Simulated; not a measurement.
# Mn8BaLi4, PBE: a self-consistent calculation at fixed positions

Program: an electronic-structure code (development build), plane waves with its own PAW datasets. The cell is a known structure type with other elements put in, then strained and with its atoms displaced. It was generated, and needn't be a real material.

## Input

Lengths are in Å, energies in eV and positions fractional. Keys for the starting density, mixing and convergence are left out.

```yaml
crystal:
  lattice:
    - [0.003819, 0.000672, 3.829761]
    - [5.043815, -5.046075, 1.919025]
    - [5.036458, 5.042536, -1.908966]
  atoms:
    - { symbol: Mn, position: [0.40007, 0.645241, 0.401724] }
    - { symbol: Mn, position: [0.992479, 0.606344, 0.647021] }
    - { symbol: Mn, position: [0.616362, 0.360447, 0.604957] }
    - { symbol: Mn, position: [0.99632, 0.384972, 0.358919] }
    - { symbol: Mn, position: [0.669911, 0.544793, 0.890206] }
    - { symbol: Mn, position: [0.223218, 0.113385, 0.535188] }
    - { symbol: Mn, position: [0.330143, 0.451279, 0.10038] }
    - { symbol: Mn, position: [0.775739, 0.879348, 0.464245] }
    - { symbol: Ba, position: [0.992302, 0.008279, 0.005694] }
    - { symbol: Li, position: [0.456524, 0.80383, 0.660167] }
    - { symbol: Li, position: [0.207811, 0.333405, 0.797626] }
    - { symbol: Li, position: [0.583536, 0.17943, 0.333556] }
    - { symbol: Li, position: [0.767012, 0.664589, 0.191028] }
kpoints:
  mp_grid: { grid: [5, 3, 3], shift: [0.5, 0.0, 0.0] }
magnetization:
  spin_polarized: false
scf:
  occupations: { method: fermi_dirac }
  lower_state_search: "off"
hamiltonian:
  pseudopotentials: { kind: paw }
  xc: pbe
basis:
  ecutwfc: 420
```

## Result

- Free energy: -37948.7502 eV per cell, -2919.1346 eV per atom (its zero depends on the PAW datasets)
- Energy extrapolated to zero smearing: -37948.4231 eV per cell
- Valence electrons: 142
- k-points at the start of the run: 23
- Spin: not polarised

Electrons near each atom are the smooth valence density's integral over a sphere (radii in Å: Mn 1.40, Ba 1.40, Li 1.40). The spheres may overlap, only waves up to 11 Å⁻¹ are summed, and the values aren't ionic charges.

| Atom | Electrons |
|---|---|
| Mn 1 | 14.69 |
| Mn 2 | 14.77 |
| Mn 3 | 14.71 |
| Mn 4 | 14.67 |
| Mn 5 | 14.55 |
| Mn 6 | 14.57 |
| Mn 7 | 14.45 |
| Mn 8 | 14.60 |
| Ba 9 | 7.38 |
| Li 10 | 3.76 |
| Li 11 | 3.64 |
| Li 12 | 3.54 |
| Li 13 | 3.49 |

Long-wave Fourier components of the smooth valence density, as its integral over the cell times exp(-iG·r), in electrons:

| h k l | d, Å | Re | Im |
|---|---|---|---|
| 0 1 0 | 7.133 | -37.6 | -0.46 |
| 0 0 1 | 7.128 | -37.9 | 1.12 |
| 0 1 -1 | 5.045 | -6.80 | 1.09 |
| 0 1 1 | 5.040 | -10.1 | -3.18 |
| 1 1 0 | 3.583 | -2.29 | -3.32 |
| 1 0 0 | 3.581 | -0.63 | 2.54 |
| 1 1 -1 | 3.580 | 6.22 | 3.43 |
| 1 0 -1 | 3.578 | 5.57 | -1.48 |
| 0 2 0 | 3.567 | 19.8 | 0.18 |
| 0 0 2 | 3.564 | 26.7 | -0.29 |
| 0 2 -1 | 3.191 | 7.54 | -1.96 |
| 0 1 -2 | 3.190 | 23.5 | 0.06 |
| 0 2 1 | 3.189 | 28.5 | 1.49 |
| 0 1 2 | 3.187 | 4.37 | 0.52 |

This state isn't known to be the ground state.
